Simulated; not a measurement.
# HfS2Rb, a composed functional: a self-consistent calculation at fixed positions

Program: an electronic-structure code (development build), plane waves with its own PAW datasets. The cell is a known structure type with other elements put in, then strained and with its atoms displaced. It was generated, and needn't be a real material.

## Input

Lengths are in Å, energies in eV and positions fractional. Keys for the starting density, mixing and convergence are left out.

```yaml
crystal:
  lattice:
    - [1.918564, 3.370601, 0.022654]
    - [-2.027594, 3.43355, 0.052238]
    - [-0.020087, -2.185574, 7.802549]
  atoms:
    - { symbol: Hf, position: [0.480416, 0.452524, 0.475939] }
    - { symbol: S, position: [0.206398, 0.284149, 0.71562] }
    - { symbol: S, position: [0.72158, 0.76824, 0.276581] }
    - { symbol: Rb, position: [0.958463, 0.082828, 0.028881] }
kpoints:
  mp_grid: { grid: [5, 5, 3], shift: [0.0, 0.5, 0.0] }
magnetization:
  spin_polarized: false
scf:
  occupations: { method: fermi_dirac }
  lower_state_search: "off"
hamiltonian:
  pseudopotentials: { kind: paw }
  xc: { exchange: b88, correlation: pbe }
basis:
  ecutwfc: 420
```

## Result

- Free energy: -20852.2690 eV per cell, -5213.0673 eV per atom (its zero depends on the PAW datasets)
- Energy extrapolated to zero smearing: -20852.2392 eV per cell
- Valence electrons: 47
- k-points at the start of the run: 38
- Spin: not polarised

Electrons near each atom are the smooth valence density's integral over a sphere (radii in Å: Hf 1.40, S 1.32, Rb 1.40). The spheres may overlap, only waves up to 11 Å⁻¹ are summed, and the values aren't ionic charges.

| Atom | Electrons |
|---|---|
| Hf 1 | 23.61 |
| S 2 | 5.22 |
| S 3 | 5.38 |
| Rb 4 | 7.53 |

Long-wave Fourier components of the smooth valence density, as its integral over the cell times exp(-iG·r), in electrons:

| h k l | d, Å | Re | Im |
|---|---|---|---|
| 0 0 1 | 7.825 | -18.2 | -5.03 |
| 0 0 2 | 3.913 | 17.0 | 3.63 |
| 0 1 0 | 3.434 | -14.0 | -7.89 |
| 1 1 -1 | 3.355 | -11.8 | -5.28 |
| 1 0 0 | 3.331 | -13.4 | -0.95 |
| 0 1 -1 | 3.298 | 16.7 | 2.29 |
| 1 1 0 | 3.285 | 15.0 | 5.92 |
| 1 0 -1 | 3.237 | 16.4 | 0.26 |
| 0 1 1 | 3.011 | 24.0 | 4.14 |
| 1 0 1 | 2.918 | 25.1 | 6.15 |
| 1 1 -2 | 2.916 | 25.5 | 2.47 |
| 1 1 1 | 2.782 | -9.54 | -10.4 |
| 0 1 -2 | 2.755 | -10.8 | -0.99 |
| 1 0 -2 | 2.738 | -11.5 | 5.29 |

This state isn't known to be the ground state.
